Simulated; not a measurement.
# O4S, r2SCAN: a self-consistent calculation at fixed positions

Program: an electronic-structure code (development build), plane waves with its own PAW datasets. The cell is a crystal's, with a point defect. It was generated, and needn't be a real material.

## Input

Lengths are in Å, energies in eV and positions fractional. Keys for the starting density, mixing and convergence are left out.

```yaml
crystal:
  lattice:
    - [0.006954, 3.606184, 3.60236]
    - [3.625085, 0.004624, 3.60469]
    - [3.608545, 3.591974, 0.021164]
  atoms:
    - { symbol: O, position: [0.100727, 0.094363, 0.115148] }
    - { symbol: S, position: [0.648227, 0.121075, 0.120831] }
    - { symbol: O, position: [0.154914, 0.12641, 0.619568] }
    - { symbol: O, position: [0.102505, 0.633047, 0.154315] }
    - { symbol: O, position: [0.997905, 0.007229, 0.990843] }
kpoints:
  mp_grid: { grid: [4, 4, 4], shift: [0.0, 0.5, 0.0] }
magnetization:
  spin_polarized: false
scf:
  occupations: { method: gaussian, width: 0.0154 }
  lower_state_search: "off"
hamiltonian:
  pseudopotentials: { kind: paw }
  xc: r2scan
basis:
  ecutwfc: 500
```

## Result

- Free energy: -3159.5691 eV per cell, -631.9138 eV per atom (its zero depends on the PAW datasets)
- Energy extrapolated to zero smearing: -3159.5686 eV per cell
- Valence electrons: 30
- k-points at the start of the run: 32
- Spin: not polarised

Electrons near each atom are the smooth valence density's integral over a sphere (radii in Å: O 0.95, S 1.32). The spheres may overlap, only waves up to 11 Å⁻¹ are summed, and the values aren't ionic charges.

| Atom | Electrons |
|---|---|
| O 1 | 5.76 |
| S 2 | 6.16 |
| O 3 | 5.40 |
| O 4 | 5.37 |
| O 5 | 6.29 |

Long-wave Fourier components of the smooth valence density, as its integral over the cell times exp(-iG·r), in electrons:

| h k l | d, Å | Re | Im |
|---|---|---|---|
| 1 1 1 | 4.171 | 13.6 | 3.87 |
| 0 1 0 | 4.163 | 11.6 | -5.32 |
| 1 0 0 | 4.160 | 13.5 | -7.19 |
| 0 0 1 | 4.138 | 10.2 | -6.19 |
| 0 1 1 | 3.613 | 6.83 | 1.66 |
| 1 0 1 | 3.597 | 6.39 | -1.29 |
| 1 1 0 | 3.593 | 5.08 | -1.42 |
| 1 2 1 | 2.556 | 1.95 | -2.39 |
| 1 -1 0 | 2.553 | 5.38 | -0.96 |
| 2 1 1 | 2.549 | 5.71 | -2.48 |
| 1 1 2 | 2.546 | 1.49 | -2.00 |
| 1 0 -1 | 2.539 | 5.16 | 2.63 |
| 0 1 -1 | 2.535 | 1.16 | -0.25 |
| 0 2 1 | 2.181 | 0.62 | -3.43 |

This state isn't known to be the ground state.
